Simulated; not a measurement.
# TbSb, PBE: a self-consistent calculation at fixed positions

Program: an electronic-structure code (development build), plane waves with its own PAW datasets. The cell matches entry 1537716 of the Crystallography Open Database, at 1.000 times its volume per atom.

## Input

Lengths are in Å, energies in eV and positions fractional. Keys for the starting density, mixing and convergence are left out.

```yaml
crystal:
  lattice:
    - [0.0, 3.085106, 3.085106]
    - [3.085106, 0.0, 3.085106]
    - [3.085106, 3.085106, 0.0]
  atoms:
    - { symbol: Tb, position: [0.0, 0.0, 0.0] }
    - { symbol: Sb, position: [0.5, 0.5, 0.5] }
kpoints:
  mp_grid: { grid: [5, 5, 5], shift: [0.0, 0.0, 0.0] }
magnetization:
  spin_polarized: false
scf:
  occupations: { method: fermi_dirac }
  lower_state_search: "off"
hamiltonian:
  pseudopotentials: { kind: paw }
  xc: pbe
basis:
  ecutwfc: 420
```

## Result

- Free energy: -16425.2575 eV per cell, -8212.6288 eV per atom (its zero depends on the PAW datasets)
- Energy extrapolated to zero smearing: -16424.8422 eV per cell
- Valence electrons: 34
- k-points at the start of the run: 10
- Spin: not polarised

Electrons near each atom are the smooth valence density's integral over a sphere (radii in Å: Tb 1.40, Sb 1.40). The spheres may overlap, only waves up to 11 Å⁻¹ are summed, and the values aren't ionic charges.

| Atom | Electrons |
|---|---|
| Tb 1 | 16.86 |
| Sb 2 | 13.30 |

Long-wave Fourier components of the smooth valence density, as its integral over the cell times exp(-iG·r), in electrons:

| h k l | d, Å | Re | Im |
|---|---|---|---|
| 0 0 1 | 3.562 | 2.88 | 0.00 |
| 0 1 0 | 3.562 | 2.88 | 0.00 |
| 1 0 0 | 3.562 | 2.88 | 0.00 |
| 1 1 1 | 3.562 | 2.88 | 0.00 |
| 0 1 1 | 3.085 | 21.0 | 0.00 |
| 1 0 1 | 3.085 | 21.0 | 0.00 |
| 1 1 0 | 3.085 | 21.0 | 0.00 |
| 1 2 1 | 2.182 | 15.1 | 0.00 |
| 2 1 1 | 2.182 | 15.1 | 0.00 |
| 0 1 -1 | 2.182 | 15.1 | 0.00 |
| 1 0 -1 | 2.182 | 15.1 | 0.00 |
| 1 1 2 | 2.182 | 15.1 | 0.00 |
| 1 -1 0 | 2.182 | 15.1 | 0.00 |
| 0 1 2 | 1.860 | 1.71 | 0.00 |

This state isn't known to be the ground state.
